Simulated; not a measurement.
# Zn6Ge3La2F, r2SCAN: a self-consistent calculation at fixed positions

Program: an electronic-structure code (development build), plane waves with its own PAW datasets. The cell is a crystal's, with a point defect. It was generated, and needn't be a real material.

## Input

Lengths are in Å, energies in eV and positions fractional. Keys for the starting density, mixing and convergence are left out.

```yaml
crystal:
  lattice:
    - [7.989207, -0.030478, 0.046971]
    - [-4.020998, 6.971469, -0.282497]
    - [0.025284, -0.160993, 4.002347]
  atoms:
    - { symbol: Zn, position: [0.192872, 0.002503, 0.989173] }
    - { symbol: Zn, position: [0.80612, 0.803245, 0.978901] }
    - { symbol: Zn, position: [0.993632, 0.189128, 0.006888] }
    - { symbol: Ge, position: [0.379727, 0.002595, 0.498206] }
    - { symbol: Ge, position: [0.622928, 0.625778, 0.504585] }
    - { symbol: Ge, position: [0.003898, 0.386885, 0.495504] }
    - { symbol: La, position: [0.331684, 0.668718, 0.98947] }
    - { symbol: La, position: [0.662246, 0.336558, 0.987391] }
    - { symbol: Zn, position: [0.709368, 0.001516, 0.504592] }
    - { symbol: Zn, position: [0.295286, 0.29058, 0.488016] }
    - { symbol: Zn, position: [0.000384, 0.714068, 0.505608] }
    - { symbol: F, position: [0.191646, 0.045484, 0.563433] }
kpoints:
  mp_grid: { grid: [3, 3, 5], shift: [0.5, 0.0, 0.0] }
magnetization:
  spin_polarized: false
scf:
  occupations: { method: gaussian, width: 0.0258 }
  lower_state_search: "off"
hamiltonian:
  pseudopotentials: { kind: paw }
  xc: r2scan
basis:
  ecutwfc: 500
```

## Result

- Free energy: -46201.8056 eV per cell, -3850.1505 eV per atom (its zero depends on the PAW datasets)
- Energy extrapolated to zero smearing: -46201.8051 eV per cell
- Valence electrons: 143
- k-points at the start of the run: 23
- Spin: not polarised

Electrons near each atom are the smooth valence density's integral over a sphere (radii in Å: Zn 1.40, Ge 1.40, La 1.40, F 0.96). The spheres may overlap, only waves up to 11 Å⁻¹ are summed, and the values aren't ionic charges.

| Atom | Electrons |
|---|---|
| Zn 1 | 12.03 |
| Zn 2 | 11.42 |
| Zn 3 | 11.34 |
| Ge 4 | 13.88 |
| Ge 5 | 13.16 |
| Ge 6 | 13.10 |
| La 7 | 8.19 |
| La 8 | 8.20 |
| Zn 9 | 11.13 |
| Zn 10 | 11.76 |
| Zn 11 | 11.23 |
| F 12 | 7.06 |

Long-wave Fourier components of the smooth valence density, as its integral over the cell times exp(-iG·r), in electrons:

| h k l | d, Å | Re | Im |
|---|---|---|---|
| 1 -1 0 | 6.944 | 14.0 | -6.13 |
| 0 1 0 | 6.940 | 16.1 | -1.20 |
| 1 0 0 | 6.903 | 11.7 | -5.92 |
| 1 -2 0 | 4.016 | -11.6 | -18.8 |
| 2 -1 0 | 3.994 | -21.4 | 10.7 |
| 0 0 1 | 3.993 | -27.2 | 4.41 |
| 1 1 0 | 3.992 | -17.5 | -19.6 |
| 0 1 -1 | 3.583 | 7.95 | -1.79 |
| 1 -1 1 | 3.537 | 10.6 | 6.35 |
| 1 0 -1 | 3.500 | 8.81 | 4.43 |
| 2 -2 0 | 3.472 | -6.27 | -7.24 |
| 0 2 0 | 3.470 | 0.10 | -3.94 |
| 2 0 0 | 3.452 | -8.67 | -3.45 |
| 1 0 1 | 3.415 | 9.23 | 5.75 |

This state isn't known to be the ground state.
